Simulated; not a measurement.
# Sn2ZnNa6, a composed functional: a self-consistent calculation at fixed positions

Program: an electronic-structure code (development build), plane waves with its own PAW datasets. The cell matches entry 4101591 of the Crystallography Open Database, at 0.998 times its volume per atom.

## Input

Lengths are in Å, energies in eV and positions fractional. Keys for the starting density, mixing and convergence are left out.

```yaml
crystal:
  lattice:
    - [0.0, 5.470333, 0.0]
    - [5.035769, -2.735166, 0.0]
    - [1.307101, 0.0, -9.21875]
  atoms:
    - { symbol: Sn, position: [0.14474, 0.28948, 0.75097] }
    - { symbol: Sn, position: [0.85526, 0.71052, 0.24903] }
    - { symbol: Zn, position: [0.0, 0.0, 0.0] }
    - { symbol: Na, position: [0.4703, 0.9406, 0.7247] }
    - { symbol: Na, position: [0.5297, 0.0594, 0.2753] }
    - { symbol: Na, position: [0.2926, 0.5852, 0.0705] }
    - { symbol: Na, position: [0.7074, 0.4148, 0.9295] }
    - { symbol: Na, position: [0.1736, 0.3472, 0.4092] }
    - { symbol: Na, position: [0.8264, 0.6528, 0.5908] }
kpoints:
  mp_grid: { grid: [3, 3, 1], shift: [0, 0, 0] }
magnetization:
  spin_polarized: false
scf:
  occupations: { method: fermi_dirac }
hamiltonian:
  pseudopotentials: { kind: paw }
  xc:
    exchange: pbe
    correlation: pbe
    exx: { coeff: 0.3, omega: 0.302 }
basis:
  ecutwfc: 420
```

## Result

The hybrid ran on the mesh above. Its free energy and density were then corrected to a 4×4×2 mesh, by adding the change that a PBE run showed between the two meshes.

- Free energy: -24298.3684 eV per cell, -2699.8187 eV per atom (its zero depends on the PAW datasets)
- Valence electrons: 94
- k-points at the start of the run: 4
- Spin: not polarised

Electrons near each atom are the smooth valence density's integral over a sphere (radii in Å: Sn 1.40, Zn 1.40, Na 1.40). The spheres may overlap, only waves up to 11 Å⁻¹ are summed, and the values aren't ionic charges.

| Atom | Electrons |
|---|---|
| Sn 1 | 12.28 |
| Sn 2 | 12.28 |
| Zn 3 | 11.18 |
| Na 4 | 8.25 |
| Na 5 | 8.25 |
| Na 6 | 8.26 |
| Na 7 | 8.26 |
| Na 8 | 8.22 |
| Na 9 | 8.22 |

Long-wave Fourier components of the smooth valence density, as its integral over the cell times exp(-iG·r), in electrons:

| h k l | d, Å | Re | Im |
|---|---|---|---|
| 0 0 1 | 9.219 | 9.99 | 0.00 |
| 0 1 0 | 4.986 | -3.13 | 0.00 |
| 1 -1 0 | 4.796 | 11.9 | 0.00 |
| 1 0 0 | 4.796 | 11.9 | 0.00 |
| 0 1 1 | 4.668 | 15.8 | 0.00 |
| 0 0 2 | 4.609 | -10.5 | 0.00 |
| 1 0 1 | 4.377 | 9.07 | 0.00 |
| 1 -1 -1 | 4.377 | 9.07 | 0.00 |
| 0 1 -1 | 4.149 | -8.34 | 0.00 |
| 1 -1 1 | 4.142 | -3.01 | 0.00 |
| 1 0 -1 | 4.142 | -3.01 | 0.00 |
| 0 1 2 | 3.650 | 8.18 | 0.00 |
| 1 0 2 | 3.442 | 11.6 | 0.00 |
| 1 -1 -2 | 3.442 | 11.6 | 0.00 |

This state isn't known to be the ground state.
